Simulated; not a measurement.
# Y2F2O2, a composed functional: a self-consistent calculation at fixed positions

Program: an electronic-structure code (development build), plane waves with its own PAW datasets. The cell matches entry 2106385 of the Crystallography Open Database, at 1.043 times its volume per atom.

## Input

Lengths are in Å, energies in eV and positions fractional. Keys for the starting density, mixing and convergence are left out.

```yaml
crystal:
  lattice:
    - [3.850914, 0.0, 0.0]
    - [-1.925457, 3.334991, 0.0]
    - [-1.925457, 1.111664, 6.386077]
  atoms:
    - { symbol: "Y", position: [0.2412, 0.7588, 0.7236] }
    - { symbol: "Y", position: [0.7588, 0.2412, 0.2764] }
    - { symbol: F, position: [0.372, 0.628, 0.116] }
    - { symbol: F, position: [0.628, 0.372, 0.884] }
    - { symbol: O, position: [0.117, 0.883, 0.351] }
    - { symbol: O, position: [0.883, 0.117, 0.649] }
kpoints:
  mp_grid: { grid: [6, 6, 3], shift: [0.0, 0.0, 0.0] }
magnetization:
  spin_polarized: false
scf:
  occupations: { method: fermi_dirac }
  lower_state_search: "off"
hamiltonian:
  pseudopotentials: { kind: paw }
  xc:
    exchange: { pbe: { weight: 1.0, kappa: 0.59, mu: 0.1646 } }
    correlation: { pbe: { weight: 1.0, beta: 0.078 } }
total_charge: -2
basis:
  ecutwfc: 420
```

## Result

- Free energy: -10330.6913 eV per cell, -1721.7819 eV per atom (its zero depends on the PAW datasets)
- Energy extrapolated to zero smearing: -10330.6507 eV per cell
- Valence electrons: 50
- k-points at the start of the run: 34
- Spin: not polarised

Electrons near each atom are the smooth valence density's integral over a sphere (radii in Å: Y 1.40, F 0.96, O 0.95). The spheres may overlap, only waves up to 11 Å⁻¹ are summed, and the values aren't ionic charges.

| Atom | Electrons |
|---|---|
| Y 1 | 9.28 |
| Y 2 | 9.28 |
| F 3 | 6.77 |
| F 4 | 6.77 |
| O 5 | 5.78 |
| O 6 | 5.78 |

Long-wave Fourier components of the smooth valence density, as its integral over the cell times exp(-iG·r), in electrons:

| h k l | d, Å | Re | Im |
|---|---|---|---|
| 1 0 0 | 3.286 | -0.17 | 0.00 |
| 1 -1 -1 | 3.286 | -0.17 | 0.00 |
| 0 1 0 | 3.286 | -0.17 | 0.00 |
| 0 0 2 | 3.193 | -12.2 | 0.00 |
| 0 1 1 | 3.150 | -10.5 | 0.00 |
| 1 0 -1 | 3.150 | -10.5 | 0.00 |
| 1 -1 0 | 3.150 | -10.5 | 0.00 |
| 1 -1 -2 | 2.737 | -9.32 | 0.00 |
| 0 1 -1 | 2.737 | -9.32 | 0.00 |
| 1 0 1 | 2.737 | -9.32 | 0.00 |
| 0 1 2 | 2.516 | 1.63 | 0.00 |
| 1 0 -2 | 2.516 | 1.63 | 0.00 |
| 1 -1 1 | 2.516 | 1.63 | 0.00 |
| 0 0 3 | 2.129 | 4.35 | 0.00 |

This state isn't known to be the ground state.
